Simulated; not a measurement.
# Pt4Hg4Sr4, a composed functional: a self-consistent calculation at fixed positions

Program: an electronic-structure code (development build), plane waves with its own PAW datasets. The cell is a known structure type with other elements put in, at an estimated volume. It was generated, and needn't be a real material.

## Input

Lengths are in Å, energies in eV and positions fractional. Keys for the starting density, mixing and convergence are left out.

```yaml
crystal:
  lattice:
    - [7.717317, 0.0, 0.0]
    - [0.0, 4.56164, 0.0]
    - [0.0, 0.0, 8.800826]
  atoms:
    - { symbol: Pt, position: [0.27016, 0.25, 0.37717] }
    - { symbol: Pt, position: [0.22984, 0.75, 0.87717] }
    - { symbol: Pt, position: [0.77016, 0.25, 0.12283] }
    - { symbol: Pt, position: [0.72984, 0.75, 0.62283] }
    - { symbol: Hg, position: [0.14353, 0.25, 0.0655] }
    - { symbol: Hg, position: [0.35647, 0.75, 0.5655] }
    - { symbol: Hg, position: [0.64353, 0.25, 0.4345] }
    - { symbol: Hg, position: [0.85647, 0.75, 0.9345] }
    - { symbol: Sr, position: [0.02883, 0.25, 0.68094] }
    - { symbol: Sr, position: [0.47117, 0.75, 0.18094] }
    - { symbol: Sr, position: [0.52883, 0.25, 0.81906] }
    - { symbol: Sr, position: [0.97117, 0.75, 0.31906] }
kpoints:
  mp_grid: { grid: [3, 4, 2], shift: [0.0, 0.0, 0.5] }
magnetization:
  spin_polarized: false
scf:
  occupations: { method: fermi_dirac }
  lower_state_search: "off"
hamiltonian:
  pseudopotentials: { kind: paw }
  xc: { exchange: rpw86, correlation: pbe }
basis:
  ecutwfc: 420
```

## Result

- Free energy: -120319.3324 eV per cell, -10026.6110 eV per atom (its zero depends on the PAW datasets)
- Energy extrapolated to zero smearing: -120319.2581 eV per cell
- Valence electrons: 192
- k-points at the start of the run: 6
- Spin: not polarised

Electrons near each atom are the smooth valence density's integral over a sphere (radii in Å: Pt 1.40, Hg 1.40, Sr 1.40). The spheres may overlap, only waves up to 11 Å⁻¹ are summed, and the values aren't ionic charges.

| Atom | Electrons |
|---|---|
| Pt 1 | 16.89 |
| Pt 2 | 16.89 |
| Pt 3 | 16.89 |
| Pt 4 | 16.89 |
| Hg 5 | 18.61 |
| Hg 6 | 18.61 |
| Hg 7 | 18.61 |
| Hg 8 | 18.61 |
| Sr 9 | 8.04 |
| Sr 10 | 8.04 |
| Sr 11 | 8.04 |
| Sr 12 | 8.04 |

Long-wave Fourier components of the smooth valence density, as its integral over the cell times exp(-iG·r), in electrons:

| h k l | d, Å | Re | Im |
|---|---|---|---|
| 1 0 1 | 5.802 | 32.5 | 0.00 |
| 1 0 -1 | 5.802 | 32.5 | 0.00 |
| 0 0 2 | 4.400 | 27.5 | 0.00 |
| 0 1 1 | 4.050 | -39.9 | 0.00 |
| 0 1 -1 | 4.050 | 39.9 | 0.00 |
| 2 0 0 | 3.859 | -42.9 | 0.00 |
| 1 0 2 | 3.823 | 14.9 | 0.00 |
| 1 0 -2 | 3.823 | -14.9 | 0.00 |
| 1 1 1 | 3.586 | -3.40 | 0.00 |
| 1 1 -1 | 3.586 | -3.40 | 0.00 |
| 1 -1 1 | 3.586 | 3.40 | 0.00 |
| 1 -1 -1 | 3.586 | 3.40 | 0.00 |
| 2 0 1 | 3.534 | -6.27 | 0.00 |
| 2 0 -1 | 3.534 | 6.27 | 0.00 |

This state isn't known to be the ground state.
